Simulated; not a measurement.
# Pb2Pt4O8, a composed functional: a self-consistent calculation at fixed positions

Program: an electronic-structure code (development build), plane waves with its own PAW datasets. The cell is strained, with displaced atoms. It was generated, and needn't be a real material.

## Input

Lengths are in Å, energies in eV and positions fractional. Keys for the starting density, mixing and convergence are left out.

```yaml
crystal:
  lattice:
    - [6.138861, -0.00653, -0.000297]
    - [-2.852886, 6.073273, 0.001484]
    - [-1.794091, -1.621723, 5.051867]
  atoms:
    - { symbol: Pb, position: [0.767664, 0.856088, 0.136614] }
    - { symbol: Pb, position: [0.229943, 0.129207, 0.850236] }
    - { symbol: Pt, position: [0.028149, 0.526457, 0.467008] }
    - { symbol: Pt, position: [0.507746, 0.998657, 0.495609] }
    - { symbol: Pt, position: [0.940625, 0.477204, 0.948837] }
    - { symbol: Pt, position: [0.503013, 0.489354, 0.543359] }
    - { symbol: O, position: [0.630287, 0.307997, 0.369379] }
    - { symbol: O, position: [0.415193, 0.710024, 0.690751] }
    - { symbol: O, position: [0.355691, 0.506242, 0.121875] }
    - { symbol: O, position: [0.672586, 0.487656, 0.883394] }
    - { symbol: O, position: [0.169342, 0.870988, 0.176207] }
    - { symbol: O, position: [0.808285, 0.158809, 0.86728] }
    - { symbol: O, position: [0.152046, 0.287604, 0.478637] }
    - { symbol: O, position: [0.854013, 0.707611, 0.512036] }
kpoints:
  mp_grid: { grid: [4, 3, 4], shift: [0.5, 0.5, 0.0] }
magnetization:
  spin_polarized: false
scf:
  occupations: { method: fermi_dirac, width: 0.0247 }
  lower_state_search: "off"
hamiltonian:
  pseudopotentials: { kind: paw }
  xc:
    exchange: { pbe: { weight: 1.0, kappa: 0.961, mu: 0.1384 } }
    correlation: pbe
basis:
  ecutwfc: 420
```

## Result

- Free energy: -77586.9727 eV per cell, -5541.9266 eV per atom (its zero depends on the PAW datasets)
- Energy extrapolated to zero smearing: -77586.9667 eV per cell
- Valence electrons: 148
- k-points at the start of the run: 24
- Spin: not polarised

Electrons near each atom are the smooth valence density's integral over a sphere (radii in Å: Pb 1.40, Pt 1.40, O 0.95). The spheres may overlap, only waves up to 11 Å⁻¹ are summed, and the values aren't ionic charges.

| Atom | Electrons |
|---|---|
| Pb 1 | 11.89 |
| Pb 2 | 11.81 |
| Pt 3 | 17.31 |
| Pt 4 | 16.98 |
| Pt 5 | 18.13 |
| Pt 6 | 17.82 |
| O 7 | 5.60 |
| O 8 | 5.67 |
| O 9 | 5.49 |
| O 10 | 6.17 |
| O 11 | 5.57 |
| O 12 | 5.67 |
| O 13 | 5.70 |
| O 14 | 5.63 |

Long-wave Fourier components of the smooth valence density, as the integral over the cell of the density times exp(-iG·r), in electrons:

| h k l | d, Å | Re | Im |
|---|---|---|---|
| 0 1 0 | 5.779 | -25.7 | -0.51 |
| 1 -1 0 | 5.334 | -8.01 | -5.59 |
| 0 0 1 | 5.052 | -18.4 | 5.29 |
| 1 0 0 | 5.050 | -1.81 | 5.55 |
| 1 0 -1 | 4.675 | 19.8 | 11.1 |
| 0 1 -1 | 4.556 | -3.02 | 3.08 |
| 1 -1 -1 | 3.996 | 6.45 | -2.05 |
| 1 -1 1 | 3.409 | 7.46 | 0.17 |
| 1 1 -1 | 3.357 | -10.8 | -12.4 |
| 0 1 1 | 3.332 | 15.3 | -6.67 |
| 1 -2 0 | 3.316 | 3.69 | 2.27 |
| 1 1 0 | 3.113 | -17.6 | -3.24 |
| 1 0 1 | 3.001 | 20.0 | 2.20 |
| 2 -1 -1 | 2.966 | -27.8 | -5.20 |

This state isn't known to be the ground state.
